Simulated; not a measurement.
# Ba2CaMoO6, PBE with on-site exact exchange: a self-consistent calculation at fixed positions

Program: an electronic-structure code (development build), plane waves with its own PAW datasets. The cell is strained, with displaced atoms. It was generated, and needn't be a real material.

## Input

Lengths are in Å, energies in eV and positions fractional. Keys for the starting density, mixing and convergence are left out.

```yaml
crystal:
  lattice:
    - [-0.105687, 4.216957, 4.197115]
    - [4.092635, -0.230122, 4.32155]
    - [3.960885, 4.209642, -0.098372]
  atoms:
    - { symbol: Ba, position: [0.264679, 0.20407, 0.255356] }
    - { symbol: Ba, position: [0.753798, 0.765029, 0.716945] }
    - { symbol: Ca, position: [0.022514, 0.986119, 0.997613] }
    - { symbol: Mo, position: [0.522242, 0.554805, 0.461827] }
    - { symbol: O, position: [0.712145, 0.262224, 0.260593] }
    - { symbol: O, position: [0.297366, 0.680004, 0.303363] }
    - { symbol: O, position: [0.243076, 0.74453, 0.766485] }
    - { symbol: O, position: [0.719876, 0.290638, 0.723798] }
    - { symbol: O, position: [0.240618, 0.287268, 0.728159] }
    - { symbol: O, position: [0.761428, 0.752595, 0.267838] }
kpoints:
  mp_grid: { grid: [4, 4, 4], shift: [0.5, 0.0, 0.0] }
magnetization:
  spin_polarized: false
scf:
  occupations: { method: gaussian, width: 0.0327 }
hamiltonian:
  pseudopotentials: { kind: paw }
  xc: pbe
  hubbard:
    projectors: all-electron-ortho-atomic
    sites: [{ species: Mo, l: d, exx: { coeff: 0.34 } }]
basis:
  ecutwfc: 420
```

## Result

- Free energy: -22078.7454 eV per cell, -2207.8745 eV per atom (its zero depends on the PAW datasets)
- Energy extrapolated to zero smearing: -22078.7454 eV per cell
- Valence electrons: 80
- k-points at the start of the run: 32
- Spin: not polarised

Electrons near each atom are the smooth valence density's integral over a sphere (radii in Å: Ba 1.40, Ca 1.40, Mo 1.40, O 0.95). The spheres may overlap, only waves up to 11 Å⁻¹ are summed, and the values aren't ionic charges.

| Atom | Electrons |
|---|---|
| Ba 1 | 7.36 |
| Ba 2 | 7.37 |
| Ca 3 | 9.11 |
| Mo 4 | 13.54 |
| O 5 | 5.63 |
| O 6 | 5.86 |
| O 7 | 5.72 |
| O 8 | 5.62 |
| O 9 | 5.58 |
| O 10 | 5.76 |

Eigenvalues of the Hubbard occupation matrices (for one spin):

- Mo 4 4d: 0.35 0.37 0.39 0.41 0.42

Long-wave Fourier components of the smooth valence density, as its integral over the cell times exp(-iG·r), in electrons:

| h k l | d, Å | Re | Im |
|---|---|---|---|
| 0 1 0 | 5.073 | -5.41 | 4.00 |
| 1 0 0 | 4.888 | -6.18 | 0.37 |
| 0 0 1 | 4.863 | -7.88 | -2.00 |
| 1 1 1 | 4.724 | -2.89 | 2.05 |
| 1 0 1 | 4.319 | 17.8 | 1.71 |
| 1 1 0 | 4.304 | 15.3 | -2.33 |
| 0 1 1 | 4.075 | 16.4 | -2.26 |
| 0 1 -1 | 3.130 | 12.0 | -3.25 |
| 1 -1 0 | 3.051 | 12.3 | -0.14 |
| 2 1 1 | 2.973 | 10.7 | 0.19 |
| 1 2 1 | 2.965 | 9.03 | 0.12 |
| 1 0 -1 | 2.953 | 10.1 | -6.14 |
| 1 1 2 | 2.884 | 10.6 | 1.78 |
| 1 -1 1 | 2.671 | -0.40 | -5.72 |

This state isn't known to be the ground state.
